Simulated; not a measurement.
# Na2Si2Ce, r2SCAN: a self-consistent calculation at fixed positions

Program: an electronic-structure code (development build), plane waves with its own PAW datasets. The cell is a known structure type with other elements put in, at an estimated volume. It was generated, and needn't be a real material.

## Input

Lengths are in Å, energies in eV and positions fractional. Keys for the starting density, mixing and convergence are left out.

```yaml
crystal:
  lattice:
    - [0.0, 4.380795, 0.0]
    - [4.380795, 0.0, 0.0]
    - [2.190397, 2.190397, -5.184852]
  atoms:
    - { symbol: Na, position: [0.75, 0.25, 0.5] }
    - { symbol: Na, position: [0.25, 0.75, 0.5] }
    - { symbol: Si, position: [0.39, 0.39, 0.22] }
    - { symbol: Si, position: [0.61, 0.61, 0.78] }
    - { symbol: Ce, position: [0.0, 0.0, 0.0] }
kpoints:
  mp_grid: { grid: [5, 5, 4], shift: [0.0, 0.0, 0.0] }
magnetization:
  spin_polarized: false
scf:
  occupations: { method: gaussian, width: 0.0107 }
  lower_state_search: standard
hamiltonian:
  pseudopotentials: { kind: paw }
  xc: r2scan
basis:
  ecutwfc: 500
```

## Result

- Free energy: -10844.3621 eV per cell, -2168.8724 eV per atom (its zero depends on the PAW datasets)
- Energy extrapolated to zero smearing: -10844.3620 eV per cell
- Valence electrons: 38
- k-points at the start of the run: 33
- Spin: not polarised

Electrons near each atom are the smooth valence density's integral over a sphere (radii in Å: Na 1.40, Si 1.40, Ce 1.40). The spheres may overlap, only waves up to 11 Å⁻¹ are summed, and the values aren't ionic charges.

| Atom | Electrons |
|---|---|
| Na 1 | 8.70 |
| Na 2 | 8.70 |
| Si 3 | 3.44 |
| Si 4 | 3.44 |
| Ce 5 | 9.26 |

Long-wave Fourier components of the smooth valence density, as its integral over the cell times exp(-iG·r), in electrons:

| h k l | d, Å | Re | Im |
|---|---|---|---|
| 0 0 1 | 5.185 | -6.43 | 0.00 |
| 0 1 0 | 4.035 | 3.48 | 0.00 |
| 0 1 1 | 4.035 | 3.48 | 0.00 |
| 1 0 0 | 4.035 | 3.48 | 0.00 |
| 1 0 1 | 4.035 | 3.48 | 0.00 |
| 1 1 1 | 3.098 | -6.45 | 0.00 |
| 1 -1 0 | 3.098 | -6.45 | 0.00 |
| 0 1 2 | 2.714 | 4.65 | 0.00 |
| 0 1 -1 | 2.714 | 4.65 | 0.00 |
| 1 0 2 | 2.714 | 4.65 | 0.00 |
| 1 0 -1 | 2.714 | 4.65 | 0.00 |
| 1 -1 1 | 2.659 | 16.5 | 0.00 |
| 1 1 0 | 2.659 | 16.5 | 0.00 |
| 1 1 2 | 2.659 | 16.5 | 0.00 |

This state isn't known to be the ground state.
